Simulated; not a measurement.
# Na4Te2C4, PBE: a self-consistent calculation at fixed positions

Program: an electronic-structure code (development build), plane waves with its own PAW datasets. The cell is disordered. It was generated, and needn't be a real material.

## Input

Lengths are in Å, energies in eV and positions fractional. Keys for the starting density, mixing and convergence are left out.

```yaml
crystal:
  lattice:
    - [6.318978, -1.937459, 1.081852]
    - [0.552057, 4.245991, 1.556655]
    - [-0.350879, -4.543126, 6.007362]
  atoms:
    - { symbol: Na, position: [0.539016, 0.509848, 0.425249] }
    - { symbol: Na, position: [0.706762, 0.280218, 0.89861] }
    - { symbol: Na, position: [0.829172, 0.930987, 0.172514] }
    - { symbol: Na, position: [0.142141, 0.519146, 0.257115] }
    - { symbol: Te, position: [0.349202, 0.114604, 0.697853] }
    - { symbol: Te, position: [0.982871, 0.72169, 0.694134] }
    - { symbol: C, position: [0.089151, 0.493519, 0.914974] }
    - { symbol: C, position: [0.297145, 0.863688, 0.974702] }
    - { symbol: C, position: [0.57321, 0.704587, 0.783796] }
    - { symbol: C, position: [0.140421, 0.120322, 0.458254] }
kpoints:
  mp_grid: { grid: [3, 4, 3], shift: [0.5, 0.0, 0.0] }
magnetization:
  spin_polarized: false
scf:
  occupations: { method: fermi_dirac }
  lower_state_search: "off"
hamiltonian:
  pseudopotentials: { kind: paw }
  xc: pbe
basis:
  ecutwfc: 420
```

## Result

- Free energy: -20893.4241 eV per cell, -2089.3424 eV per atom (its zero depends on the PAW datasets)
- Energy extrapolated to zero smearing: -20893.3214 eV per cell
- Valence electrons: 84
- k-points at the start of the run: 19
- Spin: not polarised

Electrons near each atom are the smooth valence density's integral over a sphere (radii in Å: Na 1.40, Te 1.40, C 1.06). The spheres may overlap, only waves up to 11 Å⁻¹ are summed, and the values aren't ionic charges.

| Atom | Electrons |
|---|---|
| Na 1 | 8.28 |
| Na 2 | 8.34 |
| Na 3 | 8.22 |
| Na 4 | 8.28 |
| Te 5 | 13.97 |
| Te 6 | 13.97 |
| C 7 | 3.28 |
| C 8 | 3.15 |
| C 9 | 3.22 |
| C 10 | 3.15 |

Long-wave Fourier components of the smooth valence density, as its integral over the cell times exp(-iG·r), in electrons:

| h k l | d, Å | Re | Im |
|---|---|---|---|
| 0 0 1 | 6.991 | -2.70 | 17.5 |
| 1 0 0 | 6.466 | 5.76 | -5.75 |
| 1 0 1 | 5.448 | 7.63 | 5.66 |
| 0 1 0 | 4.352 | -2.32 | 4.07 |
| 0 1 -1 | 4.269 | 2.90 | -9.28 |
| 1 0 -1 | 4.262 | -0.08 | 11.8 |
| 1 -1 1 | 3.885 | 12.8 | 1.70 |
| 1 -1 0 | 3.654 | 1.41 | -14.8 |
| 1 1 0 | 3.568 | -4.64 | 12.9 |
| 0 0 2 | 3.496 | -17.3 | -0.53 |
| 1 0 2 | 3.442 | -14.1 | -5.92 |
| 1 1 -1 | 3.310 | -1.56 | 12.3 |
| 0 1 1 | 3.303 | 5.52 | 4.98 |
| 2 0 1 | 3.249 | -24.0 | 7.16 |

This state isn't known to be the ground state.
